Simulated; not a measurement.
# Mg12, a composed functional: a self-consistent calculation at fixed positions

Program: an electronic-structure code (development build), plane waves with its own PAW datasets. The cell is a slab in vacuum. It was generated, and needn't be a real material.

## Input

Lengths are in Å, energies in eV and positions fractional. Keys for the starting density, mixing and convergence are left out.

```yaml
crystal:
  lattice:
    - [3.229912, 0.0, 0.0]
    - [0.076233, 5.19688, 0.0]
    - [0.0, 0.0, 31.31815878]
  atoms:
    - { symbol: Mg, position: [0.529167, 0.279388, 0.27140804] }
    - { symbol: Mg, position: [0.989821, 0.243837, 0.35049697] }
    - { symbol: Mg, position: [0.51069, 0.24144, 0.43349387] }
    - { symbol: Mg, position: [0.979902, 0.329085, 0.51712444] }
    - { symbol: Mg, position: [0.555707, 0.324906, 0.61080461] }
    - { symbol: Mg, position: [0.9953, 0.348447, 0.69512924] }
    - { symbol: Mg, position: [0.953525, 0.8021, 0.29667761] }
    - { symbol: Mg, position: [0.498064, 0.740937, 0.38812607] }
    - { symbol: Mg, position: [0.001402, 0.752868, 0.46921008] }
    - { symbol: Mg, position: [0.532678, 0.747221, 0.54786238] }
    - { symbol: Mg, position: [0.008084, 0.773147, 0.63829004] }
    - { symbol: Mg, position: [0.494859, 0.851282, 0.72859196] }
kpoints:
  mp_grid: { grid: [6, 4, 1], shift: [0.0, 0.5, 0.0] }
magnetization:
  spin_polarized: false
scf:
  occupations: { method: cold, width: 0.018 }
  lower_state_search: "off"
hamiltonian:
  pseudopotentials: { kind: paw }
  xc: { exchange: { pbe: 0.56, b88: 0.44 }, correlation: pbe }
efield:
  axis: 3
  dipole_correction: true
  amplitude: 0.048
basis:
  ecutwfc: 420
```

## Result

- Free energy: -23094.9319 eV per cell, -1924.5777 eV per atom (its zero depends on the PAW datasets)
- Energy extrapolated to zero smearing: -23094.9315 eV per cell
- Valence electrons: 120
- k-points at the start of the run: 12
- Spin: not polarised

Electrons near each atom are the smooth valence density's integral over a sphere (radii in Å: Mg 1.40). The spheres may overlap, only waves up to 11 Å⁻¹ are summed, and the values aren't ionic charges.

| Atom | Electrons |
|---|---|
| Mg 1 | 8.84 |
| Mg 2 | 8.92 |
| Mg 3 | 8.93 |
| Mg 4 | 8.95 |
| Mg 5 | 8.89 |
| Mg 6 | 8.86 |
| Mg 7 | 8.86 |
| Mg 8 | 8.90 |
| Mg 9 | 8.98 |
| Mg 10 | 8.94 |
| Mg 11 | 8.89 |
| Mg 12 | 8.76 |

Long-wave Fourier components of the smooth valence density, as its integral over the cell times exp(-iG·r), in electrons:

| h k l | d, Å | Re | Im |
|---|---|---|---|
| 0 0 1 | 31.318 | -74.7 | -2.59 |
| 0 0 2 | 15.659 | -2.55 | 2.22 |
| 0 0 3 | 10.439 | 24.1 | -0.65 |
| 0 0 4 | 7.830 | 4.92 | 1.19 |
| 0 0 5 | 6.264 | -17.8 | -3.06 |
| 0 0 6 | 5.220 | -2.14 | 2.55 |
| 0 1 0 | 5.197 | -5.24 | 1.52 |
| 0 1 1 | 5.127 | -0.75 | -5.17 |
| 0 1 -1 | 5.127 | 13.7 | 0.81 |
| 0 1 2 | 4.932 | -4.47 | 9.92 |
| 0 1 -2 | 4.932 | -8.67 | -3.43 |
| 0 1 3 | 4.652 | 6.41 | -9.24 |
| 0 1 -3 | 4.652 | -2.14 | 2.83 |
| 0 0 7 | 4.474 | 11.7 | 1.14 |

This state isn't known to be the ground state.
